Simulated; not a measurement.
# Ag4Sb4S8, r2SCAN: a self-consistent calculation at fixed positions

Program: an electronic-structure code (development build), plane waves with its own PAW datasets. The cell matches entry 9007478 of the Crystallography Open Database, at 0.993 times its volume per atom.

## Input

Lengths are in Å, energies in eV and positions fractional. Keys for the starting density, mixing and convergence are left out.

```yaml
crystal:
  lattice:
    - [6.41552877, 2.20019417, 0.0]
    - [6.41552877, -2.20019417, 0.0]
    - [1.97892776, 0.0, -13.03887639]
  atoms:
    - { symbol: Ag, position: [0.0, 0.0, 0.75] }
    - { symbol: Ag, position: [0.0, 0.0, 0.25] }
    - { symbol: Ag, position: [0.5264, 0.4918, 0.5004] }
    - { symbol: Ag, position: [0.4918, 0.5264, 0.0004] }
    - { symbol: Sb, position: [0.2153, 0.3017, 0.3793] }
    - { symbol: Sb, position: [0.3017, 0.2153, 0.8793] }
    - { symbol: Sb, position: [0.8012, 0.696, 0.6348] }
    - { symbol: Sb, position: [0.696, 0.8012, 0.1348] }
    - { symbol: S, position: [0.5211, 0.7703, 0.3125] }
    - { symbol: S, position: [0.7703, 0.5211, 0.8125] }
    - { symbol: S, position: [0.5321, 0.1903, 0.7059] }
    - { symbol: S, position: [0.1903, 0.5321, 0.2059] }
    - { symbol: S, position: [0.2976, 0.9346, 0.5928] }
    - { symbol: S, position: [0.9346, 0.2976, 0.0928] }
    - { symbol: S, position: [0.7365, 0.0567, 0.4243] }
    - { symbol: S, position: [0.0567, 0.7365, 0.9243] }
kpoints:
  mp_grid: { grid: [4, 4, 2], shift: [0.5, 0.5, 0.0] }
magnetization:
  spin_polarized: false
scf:
  occupations: { method: fermi_dirac, width: 0.0172 }
  lower_state_search: "off"
hamiltonian:
  pseudopotentials: { kind: paw }
  xc: r2scan
basis:
  ecutwfc: 500
```

## Result

- Free energy: -63662.5571 eV per cell, -3978.9098 eV per atom (its zero depends on the PAW datasets)
- Energy extrapolated to zero smearing: -63662.5571 eV per cell
- Valence electrons: 184
- k-points at the start of the run: 12
- Spin: not polarised

Electrons near each atom are the smooth valence density's integral over a sphere (radii in Å: Ag 1.40, Sb 1.40, S 1.32). The spheres may overlap, only waves up to 11 Å⁻¹ are summed, and the values aren't ionic charges.

| Atom | Electrons |
|---|---|
| Ag 1 | 18.08 |
| Ag 2 | 18.08 |
| Ag 3 | 18.06 |
| Ag 4 | 18.06 |
| Sb 5 | 12.91 |
| Sb 6 | 12.91 |
| Sb 7 | 12.99 |
| Sb 8 | 12.99 |
| S 9 | 5.32 |
| S 10 | 5.32 |
| S 11 | 5.41 |
| S 12 | 5.41 |
| S 13 | 5.37 |
| S 14 | 5.37 |
| S 15 | 5.35 |
| S 16 | 5.35 |

Long-wave Fourier components of the smooth valence density, as the integral over the cell of the density times exp(-iG·r), in electrons:

| h k l | d, Å | Re | Im |
|---|---|---|---|
| 0 0 2 | 6.519 | -7.59 | 0.73 |
| 1 1 0 | 6.343 | 16.5 | -1.71 |
| 1 1 2 | 4.931 | -1.42 | -3.26 |
| 1 1 -2 | 4.239 | 12.1 | -3.23 |
| 0 1 0 | 4.157 | -1.06 | 3.27 |
| 1 0 0 | 4.157 | -1.06 | 3.27 |
| 0 1 1 | 4.019 | 0.86 | 3.70 |
| 1 0 1 | 4.019 | -0.86 | -3.70 |
| 0 1 -1 | 3.906 | -3.32 | 2.74 |
| 1 0 -1 | 3.906 | 3.32 | -2.74 |
| 0 1 2 | 3.586 | -19.7 | -3.08 |
| 1 0 2 | 3.586 | -19.7 | -3.08 |
| 0 1 -2 | 3.430 | -78.6 | -0.61 |
| 1 0 -2 | 3.430 | -78.6 | -0.61 |

This state isn't known to be the ground state.
